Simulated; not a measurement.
# FeSc3C3P, PBE: a self-consistent calculation at fixed positions

Program: an electronic-structure code (development build), plane waves with its own PAW datasets. The cell is a crystal's, with a point defect. It was generated, and needn't be a real material.

## Input

Lengths are in Å, energies in eV and positions fractional. Keys for the starting density, mixing and convergence are left out.

```yaml
crystal:
  lattice:
    - [0.078352, 4.473331, -0.029884]
    - [3.421511, 0.06024, 0.018435]
    - [1.716837, 2.308033, -6.148572]
  atoms:
    - { symbol: Fe, position: [0.979575, 0.452658, 0.999374] }
    - { symbol: Sc, position: [0.537856, 0.94905, 0.995691] }
    - { symbol: Sc, position: [0.780864, 0.785803, 0.367405] }
    - { symbol: Sc, position: [0.202647, 0.242314, 0.600408] }
    - { symbol: C, position: [0.454391, 0.58945, 0.757963] }
    - { symbol: C, position: [0.753793, 0.623469, 0.757593] }
    - { symbol: P, position: [0.536422, 0.405989, 0.230932] }
    - { symbol: C, position: [0.202781, 0.364399, 0.255674] }
kpoints:
  mp_grid: { grid: [4, 5, 3], shift: [0.5, 0.5, 0.5] }
magnetization:
  spin_polarized: false
scf:
  occupations: { method: fermi_dirac, width: 0.0218 }
  lower_state_search: "off"
hamiltonian:
  pseudopotentials: { kind: paw }
  xc: pbe
basis:
  ecutwfc: 420
```

## Result

- Free energy: -12395.0497 eV per cell, -1549.3812 eV per atom (its zero depends on the PAW datasets)
- Energy extrapolated to zero smearing: -12395.0457 eV per cell
- Valence electrons: 66
- k-points at the start of the run: 30
- Spin: not polarised

Electrons near each atom are the smooth valence density's integral over a sphere (radii in Å: Fe 1.40, Sc 1.40, C 1.06, P 1.39). The spheres may overlap, only waves up to 11 Å⁻¹ are summed, and the values aren't ionic charges.

| Atom | Electrons |
|---|---|
| Fe 1 | 16.33 |
| Sc 2 | 10.40 |
| Sc 3 | 10.07 |
| Sc 4 | 9.89 |
| C 5 | 4.22 |
| C 6 | 4.25 |
| P 7 | 6.98 |
| C 8 | 4.36 |

Long-wave Fourier components of the smooth valence density, as its integral over the cell times exp(-iG·r), in electrons:

| h k l | d, Å | Re | Im |
|---|---|---|---|
| 0 0 1 | 6.142 | 10.9 | -1.59 |
| 1 0 1 | 4.220 | 7.91 | 4.13 |
| 1 0 0 | 4.183 | 4.47 | 3.80 |
| 0 1 0 | 3.304 | -10.8 | -1.48 |
| 0 1 1 | 3.285 | -3.97 | -1.51 |
| 0 0 2 | 3.071 | 10.3 | 0.95 |
| 1 0 2 | 3.041 | -3.15 | 0.24 |
| 1 0 -1 | 2.999 | -2.12 | 5.01 |
| 1 1 1 | 2.764 | -0.91 | -3.49 |
| 1 -1 0 | 2.671 | 0.93 | 7.27 |
| 0 1 -1 | 2.639 | -8.42 | 0.97 |
| 0 1 2 | 2.611 | -10.1 | -2.65 |
| 1 1 0 | 2.521 | -25.0 | -4.92 |
| 1 1 2 | 2.520 | -19.2 | -5.65 |

This state isn't known to be the ground state.
